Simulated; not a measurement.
# Pb4Te2O10, r2SCAN: a self-consistent calculation at fixed positions

Program: an electronic-structure code (development build), plane waves with its own PAW datasets. The cell is strained, with displaced atoms. It was generated, and needn't be a real material. It carries a charge of -1 e.

## Input

Lengths are in Å, energies in eV and positions fractional. Keys for the starting density, mixing and convergence are left out.

```yaml
crystal:
  lattice:
    - [-0.013745, 5.664239, -0.015503]
    - [3.616903, -2.855658, 5.40881]
    - [3.888563, 2.837533, -5.431943]
  atoms:
    - { symbol: Pb, position: [0.351022, 0.680183, 0.010512] }
    - { symbol: Pb, position: [0.66455, 0.812296, 0.497836] }
    - { symbol: Pb, position: [0.645851, 0.30443, 0.988523] }
    - { symbol: Pb, position: [0.324051, 0.178829, 0.500403] }
    - { symbol: Te, position: [0.005936, 0.00467, 0.995099] }
    - { symbol: Te, position: [0.00165, 0.509643, 0.510543] }
    - { symbol: O, position: [0.255222, 0.025936, 0.129258] }
    - { symbol: O, position: [0.353572, 0.492756, 0.371737] }
    - { symbol: O, position: [0.758442, 0.993971, 0.879147] }
    - { symbol: O, position: [0.644483, 0.499608, 0.614024] }
    - { symbol: O, position: [0.718692, 0.804304, 0.128424] }
    - { symbol: O, position: [0.038619, 0.702621, 0.381908] }
    - { symbol: O, position: [0.270988, 0.191897, 0.882572] }
    - { symbol: O, position: [0.949145, 0.314676, 0.634532] }
    - { symbol: O, position: [0.129373, 0.753081, 0.745591] }
    - { symbol: O, position: [0.880979, 0.249916, 0.253177] }
kpoints:
  mp_grid: { grid: [4, 3, 3], shift: [0.0, 0.5, 0.5] }
magnetization:
  spin_polarized: false
scf:
  occupations: { method: fermi_dirac }
  lower_state_search: "off"
hamiltonian:
  pseudopotentials: { kind: paw }
  xc: r2scan
total_charge: -1
basis:
  ecutwfc: 500
```

## Result

- Free energy: -67339.3434 eV per cell, -4208.7090 eV per atom (its zero depends on the PAW datasets)
- Energy extrapolated to zero smearing: -67339.2842 eV per cell
- Valence electrons: 149
- k-points at the start of the run: 19
- Spin: not polarised

Electrons near each atom are the smooth valence density's integral over a sphere (radii in Å: Pb 1.40, Te 1.40, O 0.95). The spheres may overlap, only waves up to 11 Å⁻¹ are summed, and the values aren't ionic charges.

| Atom | Electrons |
|---|---|
| Pb 1 | 11.92 |
| Pb 2 | 11.96 |
| Pb 3 | 11.99 |
| Pb 4 | 11.91 |
| Te 5 | 15.59 |
| Te 6 | 15.65 |
| O 7 | 5.77 |
| O 8 | 5.81 |
| O 9 | 5.84 |
| O 10 | 5.84 |
| O 11 | 5.76 |
| O 12 | 5.80 |
| O 13 | 5.91 |
| O 14 | 5.82 |
| O 15 | 5.85 |
| O 16 | 5.79 |

Long-wave Fourier components of the smooth valence density, as the integral over the cell of the density times exp(-iG·r), in electrons:

| h k l | d, Å | Re | Im |
|---|---|---|---|
| 0 0 1 | 6.253 | -0.31 | 0.74 |
| 0 1 0 | 6.083 | 0.69 | -0.49 |
| 0 1 -1 | 5.412 | 25.3 | -2.17 |
| 1 -1 1 | 5.030 | 13.5 | -0.07 |
| 1 0 0 | 5.007 | 11.8 | -0.99 |
| 1 -1 0 | 4.531 | 5.34 | -0.49 |
| 1 0 1 | 4.510 | -7.76 | 1.42 |
| 0 1 1 | 3.751 | 29.9 | -3.09 |
| 1 -1 2 | 3.503 | 5.91 | 1.11 |
| 1 0 -1 | 3.498 | -4.03 | -2.24 |
| 1 -2 1 | 3.452 | -1.58 | -0.39 |
| 1 1 0 | 3.428 | 1.07 | -0.55 |
| 0 1 -2 | 3.290 | -1.41 | -2.00 |
| 0 2 -1 | 3.215 | 1.17 | -2.68 |

This state isn't known to be the ground state.
